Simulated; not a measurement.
# Al4Sr2, r2SCAN: a self-consistent calculation at fixed positions

Program: an electronic-structure code (development build), plane waves with its own PAW datasets. The cell is a known structure type with other elements put in, at an estimated volume. It was generated, and needn't be a real material.

## Input

Lengths are in Å, energies in eV and positions fractional. Keys for the starting density, mixing and convergence are left out.

```yaml
crystal:
  lattice:
    - [0.0, 4.412335, 0.0]
    - [6.73948, -2.206168, 0.0]
    - [0.0, 0.0, -4.493024]
  atoms:
    - { symbol: Al, position: [0.0, 0.0, 0.0] }
    - { symbol: Al, position: [0.176, 0.352, 0.5] }
    - { symbol: Al, position: [0.824, 0.648, 0.5] }
    - { symbol: Sr, position: [0.351, 0.702, 0.0] }
    - { symbol: Sr, position: [0.649, 0.298, 0.0] }
    - { symbol: Al, position: [0.5, 0.0, 0.5] }
kpoints:
  mp_grid: { grid: [4, 3, 4], shift: [0.0, 0.0, 0.0] }
magnetization:
  spin_polarized: false
scf:
  occupations: { method: fermi_dirac, width: 0.0377 }
  lower_state_search: "off"
hamiltonian:
  pseudopotentials: { kind: paw }
  xc: r2scan
basis:
  ecutwfc: 500
```

## Result

- Free energy: -9270.5276 eV per cell, -1545.0879 eV per atom (its zero depends on the PAW datasets)
- Energy extrapolated to zero smearing: -9270.5179 eV per cell
- Valence electrons: 32
- k-points at the start of the run: 21
- Spin: not polarised

Electrons near each atom are the smooth valence density's integral over a sphere (radii in Å: Al 1.40, Sr 1.40). The spheres may overlap, only waves up to 11 Å⁻¹ are summed, and the values aren't ionic charges.

| Atom | Electrons |
|---|---|
| Al 1 | 1.91 |
| Al 2 | 1.93 |
| Al 3 | 1.93 |
| Sr 4 | 8.27 |
| Sr 5 | 8.27 |
| Al 6 | 1.92 |

Long-wave Fourier components of the smooth valence density, as its integral over the cell times exp(-iG·r), in electrons:

| h k l | d, Å | Re | Im |
|---|---|---|---|
| 0 1 0 | 6.739 | -3.12 | 0.00 |
| 0 0 1 | 4.493 | 10.6 | 0.00 |
| 1 -1 0 | 4.193 | -6.48 | 0.00 |
| 1 0 0 | 4.193 | -6.50 | 0.00 |
| 0 1 1 | 3.738 | -2.17 | 0.00 |
| 0 1 -1 | 3.738 | -2.17 | 0.00 |
| 0 2 0 | 3.370 | -7.71 | 0.00 |
| 1 1 0 | 3.148 | 8.02 | 0.00 |
| 1 -2 0 | 3.148 | 8.02 | 0.00 |
| 1 0 1 | 3.066 | -5.04 | 0.00 |
| 1 0 -1 | 3.066 | -5.04 | 0.00 |
| 1 -1 1 | 3.066 | -5.05 | 0.00 |
| 1 -1 -1 | 3.066 | -5.05 | 0.00 |
| 0 2 1 | 2.696 | -6.55 | 0.00 |

This state isn't known to be the ground state.
